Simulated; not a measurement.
# H3Sc, r2SCAN: a self-consistent calculation at fixed positions

Program: an electronic-structure code (development build), plane waves with its own PAW datasets. The cell is a known structure type with other elements put in, at an estimated volume. It was generated, and needn't be a real material.

## Input

Lengths are in Å, energies in eV and positions fractional. Keys for the starting density, mixing and convergence are left out.

```yaml
crystal:
  lattice:
    - [3.449657, 0.0, 0.0]
    - [0.0, 3.449657, 0.0]
    - [0.0, 0.0, 3.449657]
  atoms:
    - { symbol: H, position: [0.0, 0.5, 0.5] }
    - { symbol: H, position: [0.5, 0.0, 0.5] }
    - { symbol: H, position: [0.5, 0.5, 0.0] }
    - { symbol: Sc, position: [0.0, 0.0, 0.0] }
kpoints:
  mp_grid: { grid: [5, 5, 5], shift: [0.0, 0.0, 0.0] }
magnetization:
  spin_polarized: false
scf:
  occupations: { method: fermi_dirac }
  lower_state_search: "off"
hamiltonian:
  pseudopotentials: { kind: paw }
  xc: r2scan
basis:
  ecutwfc: 500
```

## Result

- Free energy: -2188.9548 eV per cell, -547.2387 eV per atom (its zero depends on the PAW datasets)
- Energy extrapolated to zero smearing: -2188.9523 eV per cell
- Valence electrons: 14
- k-points at the start of the run: 10
- Spin: not polarised

Electrons near each atom are the smooth valence density's integral over a sphere (radii in Å: H 0.66, Sc 1.40). The spheres may overlap, only waves up to 11 Å⁻¹ are summed, and the values aren't ionic charges.

| Atom | Electrons |
|---|---|
| H 1 | 0.59 |
| H 2 | 0.59 |
| H 3 | 0.59 |
| Sc 4 | 9.17 |

Long-wave Fourier components of the smooth valence density, as its integral over the cell times exp(-iG·r), in electrons:

| h k l | d, Å | Re | Im |
|---|---|---|---|
| 0 0 1 | 3.450 | 6.04 | 0.00 |
| 0 1 0 | 3.450 | 6.04 | 0.00 |
| 1 0 0 | 3.450 | 6.04 | 0.00 |
| 0 1 1 | 2.439 | 4.57 | 0.00 |
| 0 1 -1 | 2.439 | 4.57 | 0.00 |
| 1 0 1 | 2.439 | 4.57 | 0.00 |
| 1 0 -1 | 2.439 | 4.57 | 0.00 |
| 1 1 0 | 2.439 | 4.57 | 0.00 |
| 1 -1 0 | 2.439 | 4.57 | 0.00 |
| 1 1 1 | 1.992 | 5.35 | 0.00 |
| 1 1 -1 | 1.992 | 5.35 | 0.00 |
| 1 -1 1 | 1.992 | 5.35 | 0.00 |
| 1 -1 -1 | 1.992 | 5.35 | 0.00 |
| 0 0 2 | 1.725 | 4.20 | 0.00 |

This state isn't known to be the ground state.
